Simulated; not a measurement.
# OsIr2, a composed functional: a self-consistent calculation at fixed positions

Program: an electronic-structure code (development build), plane waves with its own PAW datasets. The cell is a known structure type with other elements put in, at an estimated volume. It was generated, and needn't be a real material.

## Input

Lengths are in Å, energies in eV and positions fractional. Keys for the starting density, mixing and convergence are left out.

```yaml
crystal:
  lattice:
    - [3.198937, 0.0, 0.0]
    - [-1.599468, 2.770361, 0.0]
    - [0.0, 0.0, 4.429673]
  atoms:
    - { symbol: Os, position: [0.0, 0.0, 0.0] }
    - { symbol: Ir, position: [0.3333, 0.6667, 0.25] }
    - { symbol: Ir, position: [0.6667, 0.3333, 0.75] }
kpoints:
  mp_grid: { grid: [6, 6, 4], shift: [0.0, 0.0, 0.0] }
magnetization:
  spin_polarized: false
scf:
  occupations: { method: fermi_dirac }
  lower_state_search: "off"
hamiltonian:
  pseudopotentials: { kind: paw }
  xc: { exchange: rpbe, correlation: pbe }
basis:
  ecutwfc: 420
```

## Result

- Free energy: -35282.8821 eV per cell, -11760.9607 eV per atom (its zero depends on the PAW datasets)
- Energy extrapolated to zero smearing: -35282.8417 eV per cell
- Valence electrons: 50
- k-points at the start of the run: 47
- Spin: not polarised

Electrons near each atom are the smooth valence density's integral over a sphere (radii in Å: Os 1.40, Ir 1.40). The spheres may overlap, only waves up to 11 Å⁻¹ are summed, and the values aren't ionic charges.

| Atom | Electrons |
|---|---|
| Os 1 | 17.73 |
| Ir 2 | 17.40 |
| Ir 3 | 17.40 |

Long-wave Fourier components of the smooth valence density, as its integral over the cell times exp(-iG·r), in electrons:

| h k l | d, Å | Re | Im |
|---|---|---|---|
| 0 0 1 | 4.430 | 12.2 | 0.00 |
| 0 1 0 | 2.770 | -0.81 | 0.00 |
| 1 0 0 | 2.770 | -0.81 | 0.00 |
| 1 -1 0 | 2.770 | -0.82 | 0.00 |
| 0 1 1 | 2.349 | 19.6 | 0.00 |
| 0 1 -1 | 2.349 | -6.27 | 0.00 |
| 1 0 1 | 2.349 | -6.27 | 0.00 |
| 1 0 -1 | 2.349 | 19.6 | 0.00 |
| 1 -1 1 | 2.349 | 19.6 | 0.00 |
| 1 -1 -1 | 2.349 | -6.26 | 0.00 |
| 0 0 2 | 2.215 | -7.50 | 0.00 |
| 0 1 2 | 1.730 | 8.12 | 0.00 |
| 0 1 -2 | 1.730 | 7.91 | 0.00 |
| 1 0 2 | 1.730 | 7.91 | 0.00 |

This state isn't known to be the ground state.
